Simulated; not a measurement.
# Fe8N4, LDA: a self-consistent calculation at fixed positions

Program: an electronic-structure code (development build), plane waves with its own PAW datasets. The cell is a known structure type with other elements put in, at an estimated volume. It was generated, and needn't be a real material.

## Input

Lengths are in Å, energies in eV and positions fractional. Keys for the starting density, mixing and convergence are left out.

```yaml
crystal:
  lattice:
    - [2.863946, 4.622461, 0.0]
    - [0.0, 4.622461, 4.360204]
    - [2.863946, 0.0, 4.360204]
  atoms:
    - { symbol: Fe, position: [0.032, 0.293, 0.968], spin: 4.0 }
    - { symbol: Fe, position: [0.532, 0.793, 0.468], spin: 4.0 }
    - { symbol: Fe, position: [0.457, 0.718, 0.043], spin: 4.0 }
    - { symbol: Fe, position: [0.957, 0.218, 0.543], spin: 4.0 }
    - { symbol: Fe, position: [0.468, 0.207, 0.532], spin: 4.0 }
    - { symbol: Fe, position: [0.968, 0.707, 0.032], spin: 4.0 }
    - { symbol: Fe, position: [0.043, 0.782, 0.457], spin: 4.0 }
    - { symbol: Fe, position: [0.543, 0.282, 0.957], spin: 4.0 }
    - { symbol: "N", position: [0.0, 0.0, 0.0] }
    - { symbol: "N", position: [0.5, 0.5, 0.5] }
    - { symbol: "N", position: [0.25, 0.25, 0.25] }
    - { symbol: "N", position: [0.75, 0.75, 0.75] }
kpoints:
  mp_grid: { grid: [4, 4, 4], shift: [0.0, 0.0, 0.0] }
magnetization:
  spin_polarized: true
scf:
  occupations: { method: fermi_dirac }
hamiltonian:
  pseudopotentials: { kind: paw }
  xc: lda
basis:
  ecutwfc: 420
```

## Result

- Free energy: -36857.4399 eV per cell, -3071.4533 eV per atom (its zero depends on the PAW datasets)
- Energy extrapolated to zero smearing: -36857.2010 eV per cell
- Valence electrons: 148
- k-points at the start of the run: 18
- Spin: collinear
- Total spin moment of the cell: about 10.2 μB

Electrons near each atom are the smooth valence density's integral over a sphere (radii in Å: Fe 1.40, N 1.02). The spheres may overlap, only waves up to 11 Å⁻¹ are summed, and the values aren't ionic charges. The spin moments are the program's own, from other spheres that don't overlap.

| Atom | Electrons | Spin moment, μB |
|---|---|---|
| Fe 1 | 16.47 | 1.22 |
| Fe 2 | 16.47 | 1.22 |
| Fe 3 | 16.47 | 1.22 |
| Fe 4 | 16.47 | 1.22 |
| Fe 5 | 16.47 | 1.22 |
| Fe 6 | 16.47 | 1.22 |
| Fe 7 | 16.47 | 1.22 |
| Fe 8 | 16.47 | 1.22 |
| N 9 | 5.13 | -0.07 |
| N 10 | 5.13 | -0.07 |
| N 11 | 5.13 | -0.07 |
| N 12 | 5.13 | -0.07 |

Long-wave Fourier components of the smooth valence density, as the integral over the cell of the density times exp(-iG·r), in electrons:

| h k l | d, Å | Re | Im |
|---|---|---|---|
| 1 0 -1 | 3.172 | 16.4 | 0.00 |
| 1 2 1 | 3.172 | 16.4 | 0.00 |
| 0 1 -1 | 2.434 | -25.3 | 0.00 |
| 2 1 1 | 2.434 | -25.3 | 0.00 |
| 1 1 2 | 2.394 | 5.15 | 0.00 |
| 1 -1 0 | 2.394 | 5.15 | 0.00 |
| 2 2 0 | 2.311 | -34.7 | 0.00 |
| 0 2 2 | 2.180 | -62.5 | 0.00 |
| 0 0 2 | 2.126 | 63.2 | 0.00 |
| 0 2 0 | 2.126 | -63.2 | 0.00 |
| 2 0 0 | 2.126 | 63.2 | 0.00 |
| 2 2 2 | 2.126 | -63.2 | 0.00 |
| 2 1 -1 | 2.042 | -55.1 | 0.00 |
| 2 3 1 | 2.042 | 55.1 | 0.00 |

This state isn't known to be the ground state.
